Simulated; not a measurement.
# Pt2Hg2As2S6, a composed functional: a self-consistent calculation at fixed positions

Program: an electronic-structure code (development build), plane waves with its own PAW datasets. The cell is a known structure type with other elements put in, at an estimated volume, with no exact symmetry. It was generated, and needn't be a real material.

## Input

Lengths are in Å, energies in eV and positions fractional. Keys for the starting density, mixing and convergence are left out.

```yaml
crystal:
  lattice:
    - [-7.53641255, 0.01694433, 0.07820481]
    - [-1.39445154, -5.48701606, 2.81527157]
    - [-1.41918268, 5.5418091, 2.90649225]
  atoms:
    - { symbol: Pt, position: [0.756682, 0.995287, 0.041724] }
    - { symbol: Pt, position: [0.288649, 0.996104, 0.946591] }
    - { symbol: Hg, position: [0.198206, 0.682772, 0.331905] }
    - { symbol: Hg, position: [0.721391, 0.336937, 0.715479] }
    - { symbol: As, position: [0.690725, 0.696989, 0.372598] }
    - { symbol: As, position: [0.219172, 0.360725, 0.662211] }
    - { symbol: S, position: [0.568534, 0.451916, 0.457589] }
    - { symbol: S, position: [0.096562, 0.461014, 0.447119] }
    - { symbol: S, position: [0.024944, 0.178595, 0.741719] }
    - { symbol: S, position: [0.533011, 0.734448, 0.189199] }
    - { symbol: S, position: [0.573276, 0.029768, 0.766689] }
    - { symbol: S, position: [0.06829, 0.758418, 0.031239] }
kpoints:
  mp_grid: { grid: [3, 4, 4], shift: [0.5, 0.5, 0.5] }
magnetization:
  spin_polarized: false
scf:
  occupations: { method: fermi_dirac }
  lower_state_search: "off"
hamiltonian:
  pseudopotentials: { kind: paw }
  xc: { exchange: { slater: 0.37, rpbe: 0.63 }, correlation: pbe }
basis:
  ecutwfc: 420
```

## Result

- Free energy: -67093.0256 eV per cell, -5591.0855 eV per atom (its zero depends on the PAW datasets)
- Energy extrapolated to zero smearing: -67092.9464 eV per cell
- Valence electrons: 142
- k-points at the start of the run: 24
- Spin: not polarised

Electrons near each atom are the smooth valence density's integral over a sphere (radii in Å: Pt 1.40, Hg 1.40, As 1.40, S 1.32). The spheres may overlap, only waves up to 11 Å⁻¹ are summed, and the values aren't ionic charges.

| Atom | Electrons |
|---|---|
| Pt 1 | 16.80 |
| Pt 2 | 16.80 |
| Hg 3 | 18.91 |
| Hg 4 | 18.72 |
| As 5 | 14.94 |
| As 6 | 14.55 |
| S 7 | 5.40 |
| S 8 | 5.82 |
| S 9 | 5.47 |
| S 10 | 5.77 |
| S 11 | 5.64 |
| S 12 | 5.45 |

Long-wave Fourier components of the smooth valence density, as its integral over the cell times exp(-iG·r), in electrons:

| h k l | d, Å | Re | Im |
|---|---|---|---|
| 1 0 0 | 6.728 | -3.31 | 0.09 |
| 0 1 -1 | 5.514 | -3.63 | -2.31 |
| 1 0 1 | 5.184 | -3.80 | 2.77 |
| 1 1 0 | 5.124 | 3.44 | 2.43 |
| 0 0 1 | 5.093 | -1.00 | 5.71 |
| 0 1 0 | 5.024 | -0.40 | 5.59 |
| 1 1 -1 | 4.272 | -9.62 | 1.36 |
| 1 -1 1 | 4.258 | 4.09 | -9.14 |
| 2 0 1 | 3.535 | -8.66 | 15.7 |
| 2 1 0 | 3.519 | 5.37 | 21.8 |
| 1 0 -1 | 3.449 | 1.29 | 2.49 |
| 1 -1 0 | 3.423 | -9.90 | 5.11 |
| 2 0 0 | 3.364 | -51.0 | -29.6 |
| 1 1 1 | 3.186 | 10.4 | -0.23 |

This state isn't known to be the ground state.
